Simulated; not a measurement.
# ZrOs, a composed functional: a self-consistent calculation at fixed positions

Program: an electronic-structure code (development build), plane waves with its own PAW datasets. The cell matches entry 1523503 of the Crystallography Open Database, at 1.016 times its volume per atom.

## Input

Lengths are in Å, energies in eV and positions fractional. Keys for the starting density, mixing and convergence are left out.

```yaml
crystal:
  lattice:
    - [3.280817, 0.0, 0.0]
    - [0.0, 3.280817, 0.0]
    - [0.0, 0.0, 3.280817]
  atoms:
    - { symbol: Zr, position: [0.5, 0.5, 0.5] }
    - { symbol: Os, position: [0.0, 0.0, 0.0] }
kpoints:
  mp_grid: { grid: [4, 4, 4], shift: [0, 0, 0] }
magnetization:
  spin_polarized: false
scf:
  occupations: { method: cold, width: 0.0393 }
hamiltonian:
  pseudopotentials: { kind: paw }
  xc: { preset: r2scan0, exx: 0.155 }
basis:
  ecutwfc: 500
```

## Result

The hybrid ran on the mesh above. Its free energy and density were then corrected to a 6×6×6 mesh, by adding the change that an r2SCAN run showed between the two meshes.

- Free energy: -15591.1630 eV per cell, -7795.5815 eV per atom (its zero depends on the PAW datasets)
- Valence electrons: 28
- k-points at the start of the run: 10
- Spin: not polarised

Electrons near each atom are the smooth valence density's integral over a sphere (radii in Å: Zr 1.40, Os 1.40). The spheres may overlap, only waves up to 11 Å⁻¹ are summed, and the values aren't ionic charges.

| Atom | Electrons |
|---|---|
| Zr 1 | 10.12 |
| Os 2 | 14.90 |

Long-wave Fourier components of the smooth valence density, as its integral over the cell times exp(-iG·r), in electrons:

| h k l | d, Å | Re | Im |
|---|---|---|---|
| 0 0 1 | 3.281 | 3.45 | 0.00 |
| 0 1 0 | 3.281 | 3.45 | 0.00 |
| 1 0 0 | 3.281 | 3.45 | 0.00 |
| 0 1 1 | 2.320 | 10.6 | 0.00 |
| 0 1 -1 | 2.320 | 10.6 | 0.00 |
| 1 0 1 | 2.320 | 10.6 | 0.00 |
| 1 0 -1 | 2.320 | 10.6 | 0.00 |
| 1 1 0 | 2.320 | 10.6 | 0.00 |
| 1 -1 0 | 2.320 | 10.6 | 0.00 |
| 1 1 1 | 1.894 | 1.68 | 0.00 |
| 1 1 -1 | 1.894 | 1.68 | 0.00 |
| 1 -1 1 | 1.894 | 1.68 | 0.00 |
| 1 -1 -1 | 1.894 | 1.68 | 0.00 |
| 0 0 2 | 1.640 | 5.13 | 0.00 |

This state isn't known to be the ground state.
